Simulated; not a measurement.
# Sm2Ta2O8, r2SCAN: a self-consistent calculation at fixed positions

Program: an electronic-structure code (development build), plane waves with its own PAW datasets. The cell is a known structure type with other elements put in, at an estimated volume. It was generated, and needn't be a real material.

## Input

Lengths are in Å, energies in eV and positions fractional. Keys for the starting density, mixing and convergence are left out.

```yaml
crystal:
  lattice:
    - [5.263865, 0.0, 0.0]
    - [0.0, 5.614783, 0.0]
    - [-0.614929, 0.0, 5.422075]
  atoms:
    - { symbol: Sm, position: [0.5, 0.73345, 0.25], spin: 5.0 }
    - { symbol: Sm, position: [0.5, 0.26655, 0.75], spin: 5.0 }
    - { symbol: Ta, position: [0.0, 0.1945, 0.25] }
    - { symbol: Ta, position: [0.0, 0.8055, 0.75] }
    - { symbol: O, position: [0.2491, 0.4171, 0.3987] }
    - { symbol: O, position: [0.7509, 0.4171, 0.1013] }
    - { symbol: O, position: [0.7509, 0.5829, 0.6013] }
    - { symbol: O, position: [0.2491, 0.5829, 0.8987] }
    - { symbol: O, position: [0.2316, 0.0617, 0.0041] }
    - { symbol: O, position: [0.7684, 0.0617, 0.4959] }
    - { symbol: O, position: [0.7684, 0.9383, 0.9959] }
    - { symbol: O, position: [0.2316, 0.9383, 0.5041] }
kpoints:
  mp_grid: { grid: [4, 3, 4], shift: [0.0, 0.0, 0.0] }
magnetization:
  spin_polarized: true
scf:
  occupations: { method: fermi_dirac }
hamiltonian:
  pseudopotentials: { kind: paw }
  xc: r2scan
basis:
  ecutwfc: 500
```

## Result

- Free energy: -40973.0929 eV per cell, -3414.4244 eV per atom (its zero depends on the PAW datasets)
- Energy extrapolated to zero smearing: -40973.0886 eV per cell
- Valence electrons: 106
- k-points at the start of the run: 26 (the crystal's symmetry wasn't imposed)
- Spin: collinear
- Total spin moment of the cell: about 10.0 μB

Electrons near each atom are the smooth valence density's integral over a sphere (radii in Å: Sm 1.40, Ta 1.40, O 0.95). The spheres may overlap, only waves up to 11 Å⁻¹ are summed, and the values aren't ionic charges. The spin moments are the program's own, from other spheres that don't overlap.

| Atom | Electrons | Spin moment, μB |
|---|---|---|
| Sm 1 | 13.60 | 4.93 |
| Sm 2 | 13.60 | 4.93 |
| Ta 3 | 11.50 | 0.00 |
| Ta 4 | 11.50 | 0.00 |
| O 5 | 5.76 | -0.03 |
| O 6 | 5.76 | -0.02 |
| O 7 | 5.76 | -0.02 |
| O 8 | 5.76 | -0.03 |
| O 9 | 5.76 | -0.02 |
| O 10 | 5.76 | -0.02 |
| O 11 | 5.76 | -0.02 |
| O 12 | 5.76 | -0.02 |

Long-wave Fourier components of the smooth valence density, as the integral over the cell of the density times exp(-iG·r), in electrons:

| h k l | d, Å | Re | Im |
|---|---|---|---|
| 0 1 0 | 5.615 | 5.49 | 0.00 |
| 1 0 0 | 5.230 | -2.71 | 0.00 |
| 0 1 1 | 3.900 | -0.55 | 0.00 |
| 0 1 -1 | 3.900 | 0.55 | 0.00 |
| 1 1 0 | 3.827 | 9.67 | 0.01 |
| 1 -1 0 | 3.827 | 9.67 | 0.01 |
| 1 1 -1 | 3.256 | 32.1 | 0.00 |
| 1 -1 -1 | 3.256 | -32.1 | 0.00 |
| 1 1 1 | 3.012 | -28.8 | 0.00 |
| 1 -1 1 | 3.012 | 28.8 | 0.00 |
| 0 2 0 | 2.807 | -3.70 | 0.00 |
| 0 0 2 | 2.711 | -5.03 | -0.01 |
| 2 0 0 | 2.615 | -6.76 | 0.01 |
| 1 0 -2 | 2.526 | -8.62 | 0.00 |

This state isn't known to be the ground state. An open f shell has many self-consistent states, and a run often ends in a higher one.
